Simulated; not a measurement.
# Cd2Se2, r2SCAN: a self-consistent calculation at fixed positions

Program: an electronic-structure code (development build), plane waves with its own PAW datasets. The cell is strained, with displaced atoms. It was generated, and needn't be a real material.

## Input

Lengths are in Å, energies in eV and positions fractional. Keys for the starting density, mixing and convergence are left out.

```yaml
crystal:
  lattice:
    - [2.110147, 3.513843, 0.060821]
    - [-2.150663, 3.537235, 0.052403]
    - [0.013738, 0.106684, 7.296997]
  atoms:
    - { symbol: Cd, position: [0.668324, 0.714454, 0.993179] }
    - { symbol: Cd, position: [0.306401, 0.37281, 0.484967] }
    - { symbol: Se, position: [0.711135, 0.665611, 0.372032] }
    - { symbol: Se, position: [0.299859, 0.329925, 0.843268] }
kpoints:
  mp_grid: { grid: [5, 5, 3], shift: [0.0, 0.5, 0.0] }
magnetization:
  spin_polarized: false
scf:
  occupations: { method: fermi_dirac }
  lower_state_search: "off"
hamiltonian:
  pseudopotentials: { kind: paw }
  xc: r2scan
basis:
  ecutwfc: 500
```

## Result

- Free energy: -27495.0250 eV per cell, -6873.7563 eV per atom (its zero depends on the PAW datasets)
- Energy extrapolated to zero smearing: -27495.0250 eV per cell
- Valence electrons: 72
- k-points at the start of the run: 38
- Spin: not polarised

Electrons near each atom are the smooth valence density's integral over a sphere (radii in Å: Cd 1.40, Se 1.40). The spheres may overlap, only waves up to 11 Å⁻¹ are summed, and the values aren't ionic charges.

| Atom | Electrons |
|---|---|
| Cd 1 | 18.71 |
| Cd 2 | 18.89 |
| Se 3 | 15.25 |
| Se 4 | 15.16 |

Long-wave Fourier components of the smooth valence density, as its integral over the cell times exp(-iG·r), in electrons:

| h k l | d, Å | Re | Im |
|---|---|---|---|
| 0 0 1 | 7.294 | -2.03 | 0.76 |
| 0 1 0 | 3.665 | -25.9 | 3.70 |
| 0 0 2 | 3.647 | 24.5 | 27.7 |
| 1 0 0 | 3.628 | -19.3 | -0.75 |
| 1 1 0 | 3.524 | -34.1 | 3.73 |
| 0 1 1 | 3.291 | 21.8 | 11.9 |
| 1 0 1 | 3.274 | 13.3 | 11.0 |
| 0 1 -1 | 3.258 | -6.33 | 11.0 |
| 1 0 -1 | 3.224 | -17.4 | 12.4 |
| 1 1 1 | 3.212 | -14.1 | -12.4 |
| 1 1 -1 | 3.136 | 7.86 | -11.2 |
| 0 1 2 | 2.601 | -8.88 | -4.87 |
| 1 0 2 | 2.597 | -8.47 | -3.84 |
| 1 1 2 | 2.574 | -12.2 | -14.7 |

This state isn't known to be the ground state.
